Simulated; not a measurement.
# RuSr2H6, a composed functional: a self-consistent calculation at fixed positions

Program: an electronic-structure code (development build), plane waves with its own PAW datasets. The cell is strained, with displaced atoms. It was generated, and needn't be a real material.

## Input

Lengths are in Å, energies in eV and positions fractional. Keys for the starting density, mixing and convergence are left out.

```yaml
crystal:
  lattice:
    - [0.034066, 3.856464, 3.83059]
    - [3.849568, 0.084214, 3.780442]
    - [3.860171, 3.816919, 0.07361]
  atoms:
    - { symbol: Ru, position: [0.996183, 0.02115, 0.9933] }
    - { symbol: Sr, position: [0.250147, 0.245679, 0.258368] }
    - { symbol: Sr, position: [0.731652, 0.77807, 0.764712] }
    - { symbol: H, position: [0.775473, 0.230106, 0.218431] }
    - { symbol: H, position: [0.204511, 0.804716, 0.208114] }
    - { symbol: H, position: [0.236637, 0.75884, 0.777127] }
    - { symbol: H, position: [0.767571, 0.231276, 0.779006] }
    - { symbol: H, position: [0.214156, 0.21515, 0.795158] }
    - { symbol: H, position: [0.771487, 0.767121, 0.224832] }
kpoints:
  mp_grid: { grid: [4, 4, 4], shift: [0.0, 0.0, 0.0] }
magnetization:
  spin_polarized: false
scf:
  occupations: { method: tetrahedron }
  lower_state_search: "off"
hamiltonian:
  pseudopotentials: { kind: paw }
  xc: { exchange: { b88: 0.65, pbe: 0.35 }, correlation: pbe }
basis:
  ecutwfc: 420
```

## Result

- Free energy: -13095.3899 eV per cell, -1455.0433 eV per atom (its zero depends on the PAW datasets)
- Valence electrons: 42
- k-points at the start of the run: 36
- Spin: not polarised

Electrons near each atom are the smooth valence density's integral over a sphere (radii in Å: Ru 1.40, Sr 1.40, H 0.66). The spheres may overlap, only waves up to 11 Å⁻¹ are summed, and the values aren't ionic charges.

| Atom | Electrons |
|---|---|
| Ru 1 | 15.79 |
| Sr 2 | 8.04 |
| Sr 3 | 8.04 |
| H 4 | 0.71 |
| H 5 | 0.74 |
| H 6 | 0.66 |
| H 7 | 0.71 |
| H 8 | 0.77 |
| H 9 | 0.67 |

Long-wave Fourier components of the smooth valence density, as its integral over the cell times exp(-iG·r), in electrons:

| h k l | d, Å | Re | Im |
|---|---|---|---|
| 1 1 1 | 4.462 | 12.7 | -0.72 |
| 1 0 0 | 4.410 | 12.7 | 0.31 |
| 0 0 1 | 4.347 | 13.9 | 0.53 |
| 0 1 0 | 4.331 | 14.6 | -1.78 |
| 0 1 1 | 3.838 | 1.72 | 0.42 |
| 1 0 1 | 3.793 | 1.62 | 0.69 |
| 1 1 0 | 3.767 | 1.54 | -1.31 |
| 2 1 1 | 2.718 | 15.7 | -0.95 |
| 1 1 2 | 2.713 | 15.5 | -1.69 |
| 1 2 1 | 2.696 | 15.1 | -3.37 |
| 1 -1 0 | 2.682 | 15.2 | 2.24 |
| 1 0 -1 | 2.680 | 15.4 | 0.86 |
| 0 1 -1 | 2.630 | 15.0 | -1.43 |
| 1 2 2 | 2.326 | 7.97 | -1.46 |

This state isn't known to be the ground state.
